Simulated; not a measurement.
# Hg4I4, BLYP: a self-consistent calculation at fixed positions

Program: an electronic-structure code (development build), plane waves with its own PAW datasets. The cell matches entry 1011078 of the Crystallography Open Database, at 1.050 times its volume per atom.

## Input

Lengths are in Å, energies in eV and positions fractional. Keys for the starting density, mixing and convergence are left out.

```yaml
crystal:
  lattice:
    - [4.99994492, 0.0, 0.0]
    - [0.0, 4.99994492, 0.0]
    - [0.0, 0.0, 11.79865051]
  atoms:
    - { symbol: Hg, position: [0.0, 0.0, 0.116] }
    - { symbol: Hg, position: [0.5, 0.5, 0.616] }
    - { symbol: Hg, position: [0.5, 0.5, 0.384] }
    - { symbol: Hg, position: [0.0, 0.0, 0.884] }
    - { symbol: I, position: [0.0, 0.0, 0.347] }
    - { symbol: I, position: [0.5, 0.5, 0.847] }
    - { symbol: I, position: [0.5, 0.5, 0.153] }
    - { symbol: I, position: [0.0, 0.0, 0.653] }
kpoints:
  mp_grid: { grid: [4, 4, 2], shift: [0.5, 0.5, 0.0] }
magnetization:
  spin_polarized: false
scf:
  occupations: { method: gaussian, width: 0.2124 }
hamiltonian:
  pseudopotentials: { kind: paw }
  xc: blyp
basis:
  ecutwfc: 420
```

## Result

- Free energy: -85488.2904 eV per cell, -10686.0363 eV per atom (its zero depends on the PAW datasets)
- Energy extrapolated to zero smearing: -85488.2904 eV per cell
- Valence electrons: 148
- k-points at the start of the run: 6
- Spin: not polarised

Electrons near each atom are the smooth valence density's integral over a sphere (radii in Å: Hg 1.40, I 1.40). The spheres may overlap, only waves up to 11 Å⁻¹ are summed, and the values aren't ionic charges.

| Atom | Electrons |
|---|---|
| Hg 1 | 18.51 |
| Hg 2 | 18.51 |
| Hg 3 | 18.51 |
| Hg 4 | 18.51 |
| I 5 | 15.10 |
| I 6 | 15.10 |
| I 7 | 15.10 |
| I 8 | 15.10 |

Long-wave Fourier components of the smooth valence density, as its integral over the cell times exp(-iG·r), in electrons:

| h k l | d, Å | Re | Im |
|---|---|---|---|
| 0 0 2 | 5.899 | -12.2 | 0.00 |
| 0 1 1 | 4.604 | 17.5 | 0.00 |
| 0 1 -1 | 4.604 | 17.5 | 0.00 |
| 1 0 1 | 4.604 | 17.5 | 0.00 |
| 1 0 -1 | 4.604 | 17.5 | 0.00 |
| 1 1 0 | 3.535 | 102 | 0.00 |
| 1 -1 0 | 3.535 | 102 | 0.00 |
| 0 1 3 | 3.091 | 10.9 | 0.00 |
| 0 1 -3 | 3.091 | 10.9 | 0.00 |
| 1 0 3 | 3.091 | 10.9 | 0.00 |
| 1 0 -3 | 3.091 | 10.9 | 0.00 |
| 1 1 2 | 3.033 | -8.33 | 0.00 |
| 1 1 -2 | 3.033 | -8.33 | 0.00 |
| 1 -1 2 | 3.033 | -8.33 | 0.00 |

This state isn't known to be the ground state.
